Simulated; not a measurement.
# PSrS4Zn, a composed functional: a self-consistent calculation at fixed positions

Program: an electronic-structure code (development build), plane waves with its own PAW datasets. The cell is a known structure type with other elements put in, at an estimated volume, with no exact symmetry. It was generated, and needn't be a real material.

## Input

Lengths are in Å, energies in eV and positions fractional. Keys for the starting density, mixing and convergence are left out.

```yaml
crystal:
  lattice:
    - [-0.00295085, 6.1369859, 0.00864214]
    - [6.14282248, -0.00295085, 0.00590471]
    - [3.06534872, 3.06030471, -4.76173272]
  atoms:
    - { symbol: P, position: [0.785644, 0.251209, 0.490682] }
    - { symbol: Sr, position: [0.523907, 0.476648, 0.999558] }
    - { symbol: S, position: [0.373323, 0.926699, 0.742207] }
    - { symbol: S, position: [0.085592, 0.202036, 0.211098] }
    - { symbol: S, position: [0.872605, 0.38789, 0.714201] }
    - { symbol: S, position: [0.658445, 0.606772, 0.267248] }
    - { symbol: Zn, position: [0.02409, 0.011959, 0.011439] }
kpoints:
  mp_grid: { grid: [4, 4, 4], shift: [0.5, 0.5, 0.5] }
magnetization:
  spin_polarized: false
scf:
  occupations: { method: fermi_dirac }
  lower_state_search: "off"
hamiltonian:
  pseudopotentials: { kind: paw }
  xc:
    exchange: { pbe: { weight: 1.0, kappa: 1.289, mu: 0.2638 } }
    correlation: pbe
basis:
  ecutwfc: 420
```

## Result

- Free energy: -11346.5056 eV per cell, -1620.9294 eV per atom (its zero depends on the PAW datasets)
- Energy extrapolated to zero smearing: -11346.4433 eV per cell
- Valence electrons: 51
- k-points at the start of the run: 32
- Spin: not polarised

Electrons near each atom are the smooth valence density's integral over a sphere (radii in Å: P 1.39, Sr 1.40, S 1.32, Zn 1.40). The spheres may overlap, only waves up to 11 Å⁻¹ are summed, and the values aren't ionic charges.

| Atom | Electrons |
|---|---|
| P 1 | 4.75 |
| Sr 2 | 8.39 |
| S 3 | 5.30 |
| S 4 | 5.67 |
| S 5 | 5.49 |
| S 6 | 5.32 |
| Zn 7 | 11.25 |

Long-wave Fourier components of the smooth valence density, as its integral over the cell times exp(-iG·r), in electrons:

| h k l | d, Å | Re | Im |
|---|---|---|---|
| 0 1 0 | 5.169 | 1.36 | -7.57 |
| 1 0 0 | 5.168 | 5.12 | 4.27 |
| 0 1 1 | 5.160 | 3.63 | 2.94 |
| 1 0 1 | 5.154 | 4.64 | -7.46 |
| 0 0 1 | 4.769 | 13.3 | -0.76 |
| 1 -1 0 | 4.344 | 12.1 | -2.41 |
| 1 1 1 | 4.340 | 13.0 | -2.00 |
| 1 1 0 | 3.215 | 13.4 | -14.1 |
| 1 -1 -1 | 3.212 | 14.0 | 9.39 |
| 1 -1 1 | 3.210 | 18.5 | -13.1 |
| 1 1 2 | 3.204 | 14.7 | 8.03 |
| 0 2 1 | 3.071 | 4.76 | 2.50 |
| 2 0 1 | 3.068 | 4.26 | -6.53 |
| 1 0 -1 | 2.826 | 2.97 | -1.22 |

This state isn't known to be the ground state.
